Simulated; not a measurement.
# SrPd2, PBE0: a self-consistent calculation at fixed positions

Program: an electronic-structure code (development build), plane waves with its own PAW datasets. The cell is a known structure type with other elements put in, at an estimated volume. It was generated, and needn't be a real material.

## Input

Lengths are in Å, energies in eV and positions fractional. Keys for the starting density, mixing and convergence are left out.

```yaml
crystal:
  lattice:
    - [0.0, 3.607106, 0.0]
    - [3.607106, 0.0, 0.0]
    - [1.803553, 1.803553, -4.372412]
  atoms:
    - { symbol: Sr, position: [0.0, 0.0, 0.0] }
    - { symbol: Pd, position: [0.333, 0.333, 0.334], spin: 1.0 }
    - { symbol: Pd, position: [0.667, 0.667, 0.666], spin: 1.0 }
kpoints:
  mp_grid: { grid: [3, 3, 3], shift: [0, 0, 0] }
magnetization:
  spin_polarized: true
scf:
  occupations: { method: fermi_dirac }
hamiltonian:
  pseudopotentials: { kind: paw }
  xc: pbe0
basis:
  ecutwfc: 420
```

## Result

The hybrid ran on the mesh above. Its free energy and density were then corrected to a 5×5×4 mesh, by adding the change that a PBE run showed between the two meshes.

- Free energy: -17496.9396 eV per cell, -5832.3132 eV per atom (its zero depends on the PAW datasets)
- Valence electrons: 46
- k-points at the start of the run: 6
- Spin: collinear, with every site's spin moment under 0.01 μB

Electrons near each atom are the smooth valence density's integral over a sphere (radii in Å: Sr 1.40, Pd 1.40). The spheres may overlap, only waves up to 11 Å⁻¹ are summed, and the values aren't ionic charges.

| Atom | Electrons |
|---|---|
| Sr 1 | 8.29 |
| Pd 2 | 17.35 |
| Pd 3 | 17.35 |

Long-wave Fourier components of the smooth valence density, as its integral over the cell times exp(-iG·r), in electrons:

| h k l | d, Å | Re | Im |
|---|---|---|---|
| 0 0 1 | 4.372 | -8.12 | 0.00 |
| 0 1 0 | 3.335 | -7.42 | 0.00 |
| 0 1 1 | 3.335 | -7.42 | 0.00 |
| 1 0 0 | 3.335 | -7.42 | 0.00 |
| 1 0 1 | 3.335 | -7.42 | 0.00 |
| 1 1 1 | 2.551 | 23.9 | 0.00 |
| 1 -1 0 | 2.551 | 23.9 | 0.00 |
| 0 1 2 | 2.267 | 20.7 | 0.00 |
| 0 1 -1 | 2.267 | 20.7 | 0.00 |
| 1 0 2 | 2.267 | 20.7 | 0.00 |
| 1 0 -1 | 2.267 | 20.7 | 0.00 |
| 1 1 0 | 2.203 | -5.65 | 0.00 |
| 1 1 2 | 2.203 | -5.65 | 0.00 |
| 1 -1 1 | 2.203 | -5.65 | 0.00 |

This state isn't known to be the ground state.
